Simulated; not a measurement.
# PrSi2Os2, PBEsol: a self-consistent calculation at fixed positions

Program: an electronic-structure code (development build), plane waves with its own PAW datasets. The cell is strained, with displaced atoms. It was generated, and needn't be a real material.

## Input

Lengths are in Å, energies in eV and positions fractional. Keys for the starting density, mixing and convergence are left out.

```yaml
crystal:
  lattice:
    - [-0.054454, 4.309512, -0.003431]
    - [4.291505, -0.054454, 0.069773]
    - [2.035649, 2.131604, -5.009993]
  atoms:
    - { symbol: Pr, position: [0.006417, 0.998903, 0.998336] }
    - { symbol: Si, position: [0.364314, 0.369271, 0.25835] }
    - { symbol: Si, position: [0.613372, 0.641798, 0.74562] }
    - { symbol: Os, position: [0.751269, 0.250299, 0.496562] }
    - { symbol: Os, position: [0.248277, 0.73468, 0.496717] }
kpoints:
  mp_grid: { grid: [5, 5, 4], shift: [0.5, 0.0, 0.5] }
magnetization:
  spin_polarized: false
scf:
  occupations: { method: fermi_dirac }
  lower_state_search: "off"
hamiltonian:
  pseudopotentials: { kind: paw }
  xc: pbesol
basis:
  ecutwfc: 420
```

## Result

- Free energy: -30589.1338 eV per cell, -6117.8268 eV per atom (its zero depends on the PAW datasets)
- Energy extrapolated to zero smearing: -30588.9164 eV per cell
- Valence electrons: 53
- k-points at the start of the run: 50
- Spin: not polarised

Electrons near each atom are the smooth valence density's integral over a sphere (radii in Å: Pr 1.40, Si 1.40, Os 1.40). The spheres may overlap, only waves up to 11 Å⁻¹ are summed, and the values aren't ionic charges.

| Atom | Electrons |
|---|---|
| Pr 1 | 10.35 |
| Si 2 | 3.81 |
| Si 3 | 3.72 |
| Os 4 | 14.90 |
| Os 5 | 14.90 |

Long-wave Fourier components of the smooth valence density, as the integral over the cell of the density times exp(-iG·r), in electrons:

| h k l | d, Å | Re | Im |
|---|---|---|---|
| 0 0 1 | 5.041 | -16.9 | -0.46 |
| 0 1 0 | 3.994 | 4.10 | 0.09 |
| 1 0 1 | 3.963 | 4.92 | -0.39 |
| 1 0 0 | 3.961 | 5.20 | -0.51 |
| 0 1 1 | 3.901 | 5.98 | 0.34 |
| 1 -1 0 | 3.079 | -10.6 | 0.86 |
| 1 1 1 | 3.002 | -10.4 | -1.36 |
| 0 1 -1 | 2.688 | 6.63 | -0.03 |
| 1 -1 1 | 2.656 | 20.1 | -0.60 |
| 1 0 2 | 2.651 | 5.76 | -0.03 |
| 1 0 -1 | 2.649 | 5.41 | -0.14 |
| 1 1 0 | 2.605 | 19.6 | 0.60 |
| 0 1 2 | 2.604 | 4.59 | -0.01 |
| 1 -1 -1 | 2.600 | 19.7 | -1.30 |

This state isn't known to be the ground state. Spin polarisation was switched off, and a magnetic state may lie much lower.
